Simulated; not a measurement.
# Cd2Cu4O4, r2SCAN +U: a self-consistent calculation at fixed positions

Program: an electronic-structure code (development build), plane waves with its own PAW datasets. The cell is a slab in vacuum. It was generated, and needn't be a real material.

## Input

Lengths are in Å, energies in eV and positions fractional. Keys for the starting density, mixing and convergence are left out.

```yaml
crystal:
  lattice:
    - [5.951825, 0.0, 0.0]
    - [2.322262, -4.929135, 0.0]
    - [0.0, 0.0, 19.540217]
  atoms:
    - { symbol: Cd, position: [0.805143, 0.900592, 0.191979] }
    - { symbol: Cd, position: [0.831491, 0.869328, 0.0199] }
    - { symbol: Cu, position: [0.114547, 0.249191, 0.227641], spin: 1.0 }
    - { symbol: Cu, position: [0.807955, 0.386254, 0.10596], spin: 1.0 }
    - { symbol: O, position: [0.107804, 0.233365, 0.067611] }
    - { symbol: O, position: [0.354894, 0.113471, 0.17343] }
    - { symbol: O, position: [0.520828, 0.548898, 0.143845] }
    - { symbol: O, position: [0.257935, 0.665357, 0.048118] }
    - { symbol: Cu, position: [0.331527, 0.887646, 0.109721], spin: 1.0 }
    - { symbol: Cu, position: [0.319093, 0.382939, 0.105887], spin: 1.0 }
kpoints:
  mp_grid: { grid: [4, 4, 1], shift: [0.0, 0.5, 0.0] }
magnetization:
  spin_polarized: true
scf:
  occupations: { method: fermi_dirac }
hamiltonian:
  pseudopotentials: { kind: paw }
  xc: r2scan
  hubbard:
    sites: [{ species: Cu, l: d, u: 3.57, j: 0.55 }]
    projectors: all-electron-ortho-atomic
basis:
  ecutwfc: 500
```

## Result

- Free energy: -45323.5648 eV per cell, -4532.3565 eV per atom (its zero depends on the PAW datasets)
- Energy extrapolated to zero smearing: -45323.4996 eV per cell
- Valence electrons: 140
- k-points at the start of the run: 8
- Spin: collinear
- Total spin moment of the cell: about 0.3 μB

Electrons near each atom are the smooth valence density's integral over a sphere (radii in Å: Cd 1.40, Cu 1.40, O 0.95). The spheres may overlap, only waves up to 11 Å⁻¹ are summed, and the values aren't ionic charges. The spin moments are the program's own, from other spheres that don't overlap.

| Atom | Electrons | Spin moment, μB |
|---|---|---|
| Cd 1 | 18.55 | -0.02 |
| Cd 2 | 18.50 | -0.08 |
| Cu 3 | 18.88 | -0.03 |
| Cu 4 | 19.48 | -0.09 |
| O 5 | 5.67 | 0.03 |
| O 6 | 5.83 | 0.02 |
| O 7 | 5.75 | 0.01 |
| O 8 | 5.61 | -0.04 |
| Cu 9 | 19.66 | 0.37 |
| Cu 10 | 19.44 | 0.45 |

Long-wave Fourier components of the smooth valence density, as its integral over the cell times exp(-iG·r), in electrons:

| h k l | d, Å | Re | Im |
|---|---|---|---|
| 0 0 1 | 19.540 | 91.1 | -89.1 |
| 0 0 2 | 9.770 | 2.82 | -94.7 |
| 0 0 3 | 6.513 | -35.3 | -41.5 |
| 1 0 0 | 5.384 | 12.9 | -7.26 |
| 1 0 1 | 5.191 | -6.09 | -9.87 |
| 1 0 -1 | 5.191 | 13.3 | 5.51 |
| 0 1 0 | 4.929 | 9.47 | -8.78 |
| 0 0 4 | 4.885 | -19.9 | -6.96 |
| 1 1 0 | 4.793 | -15.1 | -2.37 |
| 0 1 1 | 4.779 | -12.7 | -2.75 |
| 0 1 -1 | 4.779 | 18.2 | 8.76 |
| 1 0 2 | 4.716 | -15.8 | 10.4 |
| 1 0 -2 | 4.716 | 6.59 | 1.29 |
| 1 1 1 | 4.655 | -12.3 | 17.2 |

This state isn't known to be the ground state.
